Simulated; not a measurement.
# O8P2Sc2, BLYP: a self-consistent calculation at fixed positions

Program: an electronic-structure code (development build), plane waves with its own PAW datasets. The cell is strained, with displaced atoms. It was generated, and needn't be a real material.

## Input

Lengths are in Å, energies in eV and positions fractional. Keys for the starting density, mixing and convergence are left out.

```yaml
crystal:
  lattice:
    - [-3.253223, 3.253678, 2.824542]
    - [3.280964, -3.274725, 2.879912]
    - [3.288572, 3.310074, -2.848429]
  atoms:
    - { symbol: O, position: [0.54685, 0.344878, 0.196013] }
    - { symbol: O, position: [0.102168, 0.412291, 0.306917] }
    - { symbol: O, position: [0.163891, 0.352919, 0.815855] }
    - { symbol: O, position: [0.096933, 0.786523, 0.702129] }
    - { symbol: O, position: [0.214651, 0.899308, 0.312576] }
    - { symbol: O, position: [0.657543, 0.463305, 0.811457] }
    - { symbol: O, position: [0.595762, 0.89882, 0.690909] }
    - { symbol: O, position: [0.651586, 0.847341, 0.186162] }
    - { symbol: P, position: [0.508174, 0.507168, 0.010501] }
    - { symbol: P, position: [0.243986, 0.749463, 0.49983] }
    - { symbol: Sc, position: [0.006268, 0.00097, 0.000601] }
    - { symbol: Sc, position: [0.750984, 0.25503, 0.502063] }
kpoints:
  mp_grid: { grid: [4, 4, 4], shift: [0.5, 0.0, 0.5] }
magnetization:
  spin_polarized: false
scf:
  occupations: { method: fermi_dirac }
  lower_state_search: "off"
hamiltonian:
  pseudopotentials: { kind: paw }
  xc: blyp
basis:
  ecutwfc: 420
```

## Result

- Free energy: -10371.8362 eV per cell, -864.3197 eV per atom (its zero depends on the PAW datasets)
- Energy extrapolated to zero smearing: -10371.8362 eV per cell
- Valence electrons: 80
- k-points at the start of the run: 32
- Spin: not polarised

Electrons near each atom are the smooth valence density's integral over a sphere (radii in Å: O 0.95, P 1.39, Sc 1.40). The spheres may overlap, only waves up to 11 Å⁻¹ are summed, and the values aren't ionic charges.

| Atom | Electrons |
|---|---|
| O 1 | 5.95 |
| O 2 | 5.97 |
| O 3 | 5.96 |
| O 4 | 5.96 |
| O 5 | 6.00 |
| O 6 | 5.95 |
| O 7 | 5.93 |
| O 8 | 5.97 |
| P 9 | 9.91 |
| P 10 | 10.02 |
| Sc 11 | 9.82 |
| Sc 12 | 9.83 |

Long-wave Fourier components of the smooth valence density, as the integral over the cell of the density times exp(-iG·r), in electrons:

| h k l | d, Å | Re | Im |
|---|---|---|---|
| 0 0 1 | 4.668 | 0.59 | -0.05 |
| 1 -1 0 | 4.618 | -0.64 | -0.53 |
| 0 1 0 | 4.328 | 1.90 | -1.97 |
| 0 1 -1 | 4.321 | 3.09 | 2.62 |
| 1 0 0 | 4.290 | 2.43 | 2.43 |
| 1 0 -1 | 4.286 | 2.85 | -3.02 |
| 1 -1 -1 | 3.284 | 21.6 | -0.27 |
| 1 -1 1 | 3.282 | 21.8 | 0.53 |
| 1 1 -1 | 2.852 | -0.25 | 0.08 |
| 0 1 1 | 2.626 | -1.26 | -1.02 |
| 0 1 -2 | 2.622 | -0.75 | 1.07 |
| 1 0 1 | 2.617 | -0.88 | 1.15 |
| 1 -2 0 | 2.615 | -0.28 | 1.09 |
| 1 0 -2 | 2.615 | -2.20 | -1.57 |

This state isn't known to be the ground state.
